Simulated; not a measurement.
# F6Rb2NaMn, LDA: a self-consistent calculation at fixed positions

Program: an electronic-structure code (development build), plane waves with its own PAW datasets. The cell is a known structure type with other elements put in, at an estimated volume. It was generated, and needn't be a real material.

## Input

Lengths are in Å, energies in eV and positions fractional. Keys for the starting density, mixing and convergence are left out.

```yaml
crystal:
  lattice:
    - [0.0, 4.29156883, 4.29156883]
    - [4.29156883, 0.0, 4.29156883]
    - [4.29156883, 4.29156883, 0.0]
  atoms:
    - { symbol: F, position: [0.78, 0.22, 0.22] }
    - { symbol: F, position: [0.22, 0.78, 0.22] }
    - { symbol: F, position: [0.22, 0.78, 0.78] }
    - { symbol: F, position: [0.78, 0.22, 0.78] }
    - { symbol: F, position: [0.22, 0.22, 0.78] }
    - { symbol: F, position: [0.78, 0.78, 0.22] }
    - { symbol: Rb, position: [0.25, 0.25, 0.25] }
    - { symbol: Rb, position: [0.75, 0.75, 0.75] }
    - { symbol: Na, position: [0.5, 0.5, 0.5] }
    - { symbol: Mn, position: [0.0, 0.0, 0.0] }
kpoints:
  mp_grid: { grid: [4, 4, 4], shift: [0.0, 0.0, 0.0] }
magnetization:
  spin_polarized: false
scf:
  occupations: { method: fermi_dirac }
  lower_state_search: "off"
hamiltonian:
  pseudopotentials: { kind: paw }
  xc: lda
basis:
  ecutwfc: 420
```

## Result

- Free energy: -16420.9207 eV per cell, -1642.0921 eV per atom (its zero depends on the PAW datasets)
- Energy extrapolated to zero smearing: -16420.7325 eV per cell
- Valence electrons: 84
- k-points at the start of the run: 8
- Spin: not polarised

Electrons near each atom are the smooth valence density's integral over a sphere (radii in Å: F 0.96, Rb 1.40, Na 1.40, Mn 1.40). The spheres may overlap, only waves up to 11 Å⁻¹ are summed, and the values aren't ionic charges.

| Atom | Electrons |
|---|---|
| F 1 | 6.68 |
| F 2 | 6.68 |
| F 3 | 6.68 |
| F 4 | 6.68 |
| F 5 | 6.68 |
| F 6 | 6.68 |
| Rb 7 | 7.44 |
| Rb 8 | 7.44 |
| Na 9 | 8.27 |
| Mn 10 | 15.76 |

Long-wave Fourier components of the smooth valence density, as the integral over the cell of the density times exp(-iG·r), in electrons:

| h k l | d, Å | Re | Im |
|---|---|---|---|
| 0 0 1 | 4.955 | 12.2 | 0.00 |
| 0 1 0 | 4.955 | 12.2 | 0.00 |
| 1 0 0 | 4.955 | 12.2 | 0.00 |
| 1 1 1 | 4.955 | 12.2 | 0.00 |
| 0 1 1 | 4.292 | 21.2 | 0.00 |
| 1 0 1 | 4.292 | 21.2 | 0.00 |
| 1 1 0 | 4.292 | 21.2 | 0.00 |
| 0 1 -1 | 3.035 | 15.9 | 0.00 |
| 1 0 -1 | 3.035 | 15.9 | 0.00 |
| 1 1 2 | 3.035 | 15.9 | 0.00 |
| 1 2 1 | 3.035 | 15.9 | 0.00 |
| 1 -1 0 | 3.035 | 15.9 | 0.00 |
| 2 1 1 | 3.035 | 15.9 | 0.00 |
| 1 1 -1 | 2.588 | 1.45 | 0.00 |

This state isn't known to be the ground state. Spin polarisation was switched off, and a magnetic state may lie much lower.
